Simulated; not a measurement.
# FeO3Ba, a composed functional: a self-consistent calculation at fixed positions

Program: an electronic-structure code (development build), plane waves with its own PAW datasets. The cell is strained, with displaced atoms. It was generated, and needn't be a real material.

## Input

Lengths are in Å, energies in eV and positions fractional. Keys for the starting density, mixing and convergence are left out.

```yaml
crystal:
  lattice:
    - [4.119856, 0.038814, 0.100226]
    - [0.038814, 4.086727, 0.036447]
    - [0.100226, 0.036447, 4.060351]
  atoms:
    - { symbol: Fe, position: [0.522654, 0.54443, 0.52536], spin: 4.0 }
    - { symbol: O, position: [0.485822, 0.460076, 0.021311] }
    - { symbol: O, position: [0.025513, 0.497277, 0.500122] }
    - { symbol: O, position: [0.499054, 0.971329, 0.522074] }
    - { symbol: Ba, position: [0.986567, 0.984701, 0.994039] }
kpoints:
  mp_grid: { grid: [3, 3, 3], shift: [0, 0, 0] }
magnetization:
  spin_polarized: true
scf:
  occupations: { method: fermi_dirac }
hamiltonian:
  pseudopotentials: { kind: paw }
  xc:
    exchange: hjs_pbesol
    correlation: pbesol
    exx: { coeff: 0.198, omega: 0.172 }
basis:
  ecutwfc: 420
```

## Result

The hybrid ran on the mesh above. Its free energy and density were then corrected to a 5×5×5 mesh, by adding the change that a PBEsol run showed between the two meshes.

- Free energy: -12028.1494 eV per cell, -2405.6299 eV per atom (its zero depends on the PAW datasets)
- Valence electrons: 44
- k-points at the start of the run: 14
- Spin: collinear
- Total spin moment of the cell: about 4.0 μB

Electrons near each atom are the smooth valence density's integral over a sphere (radii in Å: Fe 1.40, O 0.95, Ba 1.40). The spheres may overlap, only waves up to 11 Å⁻¹ are summed, and the values aren't ionic charges. The spin moments are the program's own, from other spheres that don't overlap.

| Atom | Electrons | Spin moment, μB |
|---|---|---|
| Fe 1 | 15.94 | 3.27 |
| O 2 | 5.58 | 0.03 |
| O 3 | 5.59 | 0.00 |
| O 4 | 5.65 | 0.15 |
| Ba 5 | 7.38 | 0.00 |

Long-wave Fourier components of the smooth valence density, as the integral over the cell of the density times exp(-iG·r), in electrons:

| h k l | d, Å | Re | Im |
|---|---|---|---|
| 1 0 0 | 4.116 | -12.5 | 0.94 |
| 0 1 0 | 4.086 | -12.1 | 3.62 |
| 0 0 1 | 4.056 | -12.4 | 2.25 |
| 1 0 1 | 2.962 | 9.36 | -2.55 |
| 1 1 0 | 2.926 | 8.62 | -2.66 |
| 0 1 1 | 2.904 | 8.67 | -4.89 |
| 1 -1 0 | 2.873 | 9.58 | 2.32 |
| 0 1 -1 | 2.854 | 10.0 | -4.07 |
| 1 0 -1 | 2.821 | 9.52 | 0.68 |
| 1 1 1 | 2.428 | 5.14 | 6.27 |
| 1 -1 1 | 2.369 | 3.02 | -2.63 |
| 1 1 -1 | 2.322 | 2.89 | 5.04 |
| 1 -1 -1 | 2.321 | 3.55 | -3.75 |
| 2 0 0 | 2.058 | 18.4 | -2.63 |

This state isn't known to be the ground state. The atoms' spin moments are those before the correction to the finer mesh. A hybrid can settle in a wrong state on a partly filled d or f shell, so these values are doubtful.
